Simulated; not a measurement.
# LiK2F6Ga, a composed functional: a self-consistent calculation at fixed positions

Program: an electronic-structure code (development build), plane waves with its own PAW datasets. The cell is a known structure type with other elements put in, at an estimated volume. It was generated, and needn't be a real material.

## Input

Lengths are in Å, energies in eV and positions fractional. Keys for the starting density, mixing and convergence are left out.

```yaml
crystal:
  lattice:
    - [3.042474, 5.269717, 0.0]
    - [-3.042474, 5.269717, 0.0]
    - [0.0, 0.0, 4.95248]
  atoms:
    - { symbol: Li, position: [0.0, 0.0, 0.5] }
    - { symbol: K, position: [0.3333, 0.3333, 0.2699] }
    - { symbol: K, position: [0.6666, 0.6667, 0.7301] }
    - { symbol: F, position: [0.1388, 0.1392, 0.7618] }
    - { symbol: F, position: [0.722, 0.1388, 0.7618] }
    - { symbol: F, position: [0.1392, 0.722, 0.7618] }
    - { symbol: F, position: [0.278, 0.8608, 0.2382] }
    - { symbol: F, position: [0.8608, 0.8612, 0.2382] }
    - { symbol: F, position: [0.8612, 0.278, 0.2382] }
    - { symbol: Ga, position: [0.0, 0.0, 0.0] }
kpoints:
  mp_grid: { grid: [4, 4, 4], shift: [0.0, 0.0, 0.0] }
magnetization:
  spin_polarized: false
scf:
  occupations: { method: fermi_dirac, width: 0.0242 }
  lower_state_search: "off"
hamiltonian:
  pseudopotentials: { kind: paw }
  xc: { exchange: rpbe, correlation: pbe }
basis:
  ecutwfc: 420
```

## Result

- Free energy: -11951.7793 eV per cell, -1195.1779 eV per atom (its zero depends on the PAW datasets)
- Energy extrapolated to zero smearing: -11951.7793 eV per cell
- Valence electrons: 76
- k-points at the start of the run: 24
- Spin: not polarised

Electrons near each atom are the smooth valence density's integral over a sphere (radii in Å: Li 1.40, K 1.40, F 0.96, Ga 1.40). The spheres may overlap, only waves up to 11 Å⁻¹ are summed, and the values aren't ionic charges.

| Atom | Electrons |
|---|---|
| Li 1 | 4.13 |
| K 2 | 7.81 |
| K 3 | 7.81 |
| F 4 | 6.75 |
| F 5 | 6.75 |
| F 6 | 6.75 |
| F 7 | 6.75 |
| F 8 | 6.75 |
| F 9 | 6.75 |
| Ga 10 | 13.56 |

Long-wave Fourier components of the smooth valence density, as the integral over the cell of the density times exp(-iG·r), in electrons:

| h k l | d, Å | Re | Im |
|---|---|---|---|
| 0 1 0 | 5.270 | 21.0 | 0.00 |
| 1 1 0 | 5.270 | 21.0 | 0.00 |
| 1 0 0 | 5.270 | 21.0 | 0.00 |
| 0 0 1 | 4.952 | 9.69 | 0.00 |
| 0 1 1 | 3.609 | 5.94 | 0.00 |
| 0 1 -1 | 3.609 | 12.8 | 0.00 |
| 1 1 1 | 3.609 | 12.8 | 0.00 |
| 1 1 -1 | 3.609 | 5.94 | 0.00 |
| 1 0 1 | 3.609 | 5.94 | 0.00 |
| 1 0 -1 | 3.609 | 12.8 | 0.00 |
| 1 2 0 | 3.042 | 12.9 | 0.06 |
| 1 -1 0 | 3.042 | 12.9 | 0.06 |
| 2 1 0 | 3.042 | 12.9 | -0.05 |
| 0 2 0 | 2.635 | -7.52 | 0.00 |

This state isn't known to be the ground state.
